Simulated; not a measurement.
# Ti2Ge2Nd2, PBE: a self-consistent calculation at fixed positions

Program: an electronic-structure code (development build), plane waves with its own PAW datasets. The cell matches entry 1526896 of the Crystallography Open Database, at 1.031 times its volume per atom.

## Input

Lengths are in Å, energies in eV and positions fractional. Keys for the starting density, mixing and convergence are left out.

```yaml
crystal:
  lattice:
    - [4.15227, 0.0, 0.0]
    - [0.0, 4.15227, 0.0]
    - [0.0, 0.0, 7.916592]
  atoms:
    - { symbol: Ti, position: [0.75, 0.25, 0.0] }
    - { symbol: Ti, position: [0.25, 0.75, 0.0] }
    - { symbol: Ge, position: [0.25, 0.25, 0.225] }
    - { symbol: Ge, position: [0.75, 0.75, 0.775] }
    - { symbol: Nd, position: [0.25, 0.25, 0.652] }
    - { symbol: Nd, position: [0.75, 0.75, 0.348] }
kpoints:
  mp_grid: { grid: [4, 4, 3], shift: [0.0, 0.0, 0.5] }
magnetization:
  spin_polarized: false
scf:
  occupations: { method: fermi_dirac }
  lower_state_search: "off"
hamiltonian:
  pseudopotentials: { kind: paw }
  xc: pbe
basis:
  ecutwfc: 420
```

## Result

- Free energy: -28251.8458 eV per cell, -4708.6410 eV per atom (its zero depends on the PAW datasets)
- Energy extrapolated to zero smearing: -28251.2055 eV per cell
- Valence electrons: 80
- k-points at the start of the run: 12
- Spin: not polarised

Electrons near each atom are the smooth valence density's integral over a sphere (radii in Å: Ti 1.40, Ge 1.40, Nd 1.40). The spheres may overlap, only waves up to 11 Å⁻¹ are summed, and the values aren't ionic charges.

| Atom | Electrons |
|---|---|
| Ti 1 | 10.88 |
| Ti 2 | 10.88 |
| Ge 3 | 13.10 |
| Ge 4 | 13.10 |
| Nd 5 | 11.56 |
| Nd 6 | 11.56 |

Long-wave Fourier components of the smooth valence density, as its integral over the cell times exp(-iG·r), in electrons:

| h k l | d, Å | Re | Im |
|---|---|---|---|
| 0 0 1 | 7.917 | 12.0 | 0.00 |
| 0 0 2 | 3.958 | -9.58 | 0.00 |
| 0 1 1 | 3.677 | -7.99 | 0.00 |
| 0 1 -1 | 3.677 | 7.99 | 0.00 |
| 1 0 1 | 3.677 | -7.99 | 0.00 |
| 1 0 -1 | 3.677 | 7.99 | 0.00 |
| 1 1 0 | 2.936 | -17.6 | 0.00 |
| 1 -1 0 | 2.936 | 17.6 | 0.00 |
| 0 1 2 | 2.865 | -17.3 | 0.00 |
| 0 1 -2 | 2.865 | 17.3 | 0.00 |
| 1 0 2 | 2.865 | -17.3 | 0.00 |
| 1 0 -2 | 2.865 | 17.3 | 0.00 |
| 1 1 1 | 2.753 | 17.3 | 0.00 |
| 1 1 -1 | 2.753 | 17.3 | 0.00 |

This state isn't known to be the ground state.
